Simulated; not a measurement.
# Y2Sb2Ni2, PBE: a self-consistent calculation at fixed positions

Program: an electronic-structure code (development build), plane waves with its own PAW datasets. The cell is strained, with displaced atoms. It was generated, and needn't be a real material.

## Input

Lengths are in Å, energies in eV and positions fractional. Keys for the starting density, mixing and convergence are left out.

```yaml
crystal:
  lattice:
    - [-3.294129, 6.331328, 3.148552]
    - [3.381432, 0.052551, 3.130753]
    - [3.286137, 3.087745, 0.147846]
  atoms:
    - { symbol: "Y", position: [0.254103, 0.751801, 0.490821] }
    - { symbol: "Y", position: [0.753153, 0.249215, 0.485269] }
    - { symbol: Sb, position: [0.99051, 0.975709, 0.03914] }
    - { symbol: Sb, position: [0.499767, 0.463619, 0.026465] }
    - { symbol: Ni, position: [0.130728, 0.385141, 0.223528] }
    - { symbol: Ni, position: [0.619556, 0.864323, 0.263234] }
kpoints:
  mp_grid: { grid: [3, 5, 5], shift: [0.5, 0.0, 0.5] }
magnetization:
  spin_polarized: false
scf:
  occupations: { method: fermi_dirac }
  lower_state_search: "off"
hamiltonian:
  pseudopotentials: { kind: paw }
  xc: pbe
basis:
  ecutwfc: 420
```

## Result

- Free energy: -32350.7027 eV per cell, -5391.7838 eV per atom (its zero depends on the PAW datasets)
- Energy extrapolated to zero smearing: -32350.6964 eV per cell
- Valence electrons: 88
- k-points at the start of the run: 38
- Spin: not polarised

Electrons near each atom are the smooth valence density's integral over a sphere (radii in Å: Y 1.40, Sb 1.40, Ni 1.38). The spheres may overlap, only waves up to 11 Å⁻¹ are summed, and the values aren't ionic charges.

| Atom | Electrons |
|---|---|
| Y 1 | 9.06 |
| Y 2 | 9.02 |
| Sb 3 | 13.26 |
| Sb 4 | 13.30 |
| Ni 5 | 17.76 |
| Ni 6 | 17.81 |

Long-wave Fourier components of the smooth valence density, as the integral over the cell of the density times exp(-iG·r), in electrons:

| h k l | d, Å | Re | Im |
|---|---|---|---|
| 1 0 0 | 7.349 | -0.93 | -0.07 |
| 0 1 1 | 3.989 | -1.61 | -3.06 |
| 1 1 1 | 3.742 | 6.49 | 29.6 |
| 0 1 0 | 3.712 | -1.13 | 0.61 |
| 1 0 1 | 3.682 | 2.20 | -2.01 |
| 2 0 0 | 3.674 | 7.63 | -27.9 |
| 1 -1 0 | 3.649 | 7.48 | 26.7 |
| 0 0 1 | 3.510 | 8.43 | -34.1 |
| 1 -1 -1 | 3.309 | 2.39 | 1.04 |
| 2 0 1 | 3.110 | 1.33 | -3.45 |
| 1 1 0 | 3.056 | 0.89 | 3.67 |
| 2 -1 0 | 2.953 | 0.29 | 1.59 |
| 2 1 1 | 2.923 | 0.56 | -0.51 |
| 1 0 -1 | 2.821 | 2.44 | -2.00 |

This state isn't known to be the ground state. Spin polarisation was switched off, and a magnetic state may lie much lower.
